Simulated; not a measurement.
# Ag2Al2S4, PBE: a self-consistent calculation at fixed positions

Program: an electronic-structure code (development build), plane waves with its own PAW datasets. The cell is strained, with displaced atoms. It was generated, and needn't be a real material. It carries a charge of -1 e.

## Input

Lengths are in Å, energies in eV and positions fractional. Keys for the starting density, mixing and convergence are left out.

```yaml
crystal:
  lattice:
    - [0.021692, 5.742222, 0.019166]
    - [5.684822, 0.021692, -0.014697]
    - [2.866495, 2.864693, -5.150596]
  atoms:
    - { symbol: Ag, position: [0.018894, 0.016127, 0.979255], spin: 0.125 }
    - { symbol: Ag, position: [0.77887, 0.257869, 0.463034], spin: 0.125 }
    - { symbol: Al, position: [0.531982, 0.515938, 0.990078], spin: 0.125 }
    - { symbol: Al, position: [0.238473, 0.698393, 0.453456], spin: 0.125 }
    - { symbol: S, position: [0.355388, 0.366889, 0.83173], spin: 0.125 }
    - { symbol: S, position: [0.615594, 0.17026, 0.208752], spin: 0.125 }
    - { symbol: S, position: [0.968171, 0.919564, 0.700917], spin: 0.125 }
    - { symbol: S, position: [0.165198, 0.652787, 0.204867], spin: 0.125 }
kpoints:
  mp_grid: { grid: [4, 4, 4], shift: [0.5, 0.5, 0.0] }
magnetization:
  spin_polarized: true
scf:
  occupations: { method: fermi_dirac, width: 0.0422 }
hamiltonian:
  pseudopotentials: { kind: paw }
  xc: pbe
basis:
  ecutwfc: 420
total_charge: -1.0
```

## Result

- Free energy: -19857.7912 eV per cell, -2482.2239 eV per atom (its zero depends on the PAW datasets)
- Energy extrapolated to zero smearing: -19857.7794 eV per cell
- Valence electrons: 69
- k-points at the start of the run: 32
- Spin: collinear, with every site's spin moment under 0.01 μB

Electrons near each atom are the smooth valence density's integral over a sphere (radii in Å: Ag 1.40, Al 1.40, S 1.32). The spheres may overlap, only waves up to 11 Å⁻¹ are summed, and the values aren't ionic charges.

| Atom | Electrons |
|---|---|
| Ag 1 | 18.46 |
| Ag 2 | 18.14 |
| Al 3 | 2.70 |
| Al 4 | 2.40 |
| S 5 | 5.56 |
| S 6 | 5.57 |
| S 7 | 5.51 |
| S 8 | 5.78 |

Long-wave Fourier components of the smooth valence density, as the integral over the cell of the density times exp(-iG·r), in electrons:

| h k l | d, Å | Re | Im |
|---|---|---|---|
| 0 0 1 | 5.153 | 3.68 | -2.47 |
| 1 0 0 | 5.030 | 18.0 | 9.19 |
| 1 0 1 | 5.002 | 13.4 | -13.7 |
| 0 1 1 | 4.989 | 10.2 | 14.3 |
| 0 1 0 | 4.967 | 13.7 | -17.6 |
| 1 1 1 | 4.055 | 0.79 | 0.65 |
| 1 -1 0 | 4.024 | 0.21 | -0.04 |
| 1 1 0 | 3.188 | 30.5 | 4.57 |
| 1 1 2 | 3.185 | 25.0 | -6.51 |
| 1 -1 -1 | 3.185 | 25.5 | -17.6 |
| 1 -1 1 | 3.159 | 26.2 | 13.4 |
| 1 0 -1 | 2.957 | 4.29 | -17.0 |
| 0 1 2 | 2.947 | 18.2 | -11.8 |
| 1 0 2 | 2.939 | 9.76 | 12.1 |

This state isn't known to be the ground state.
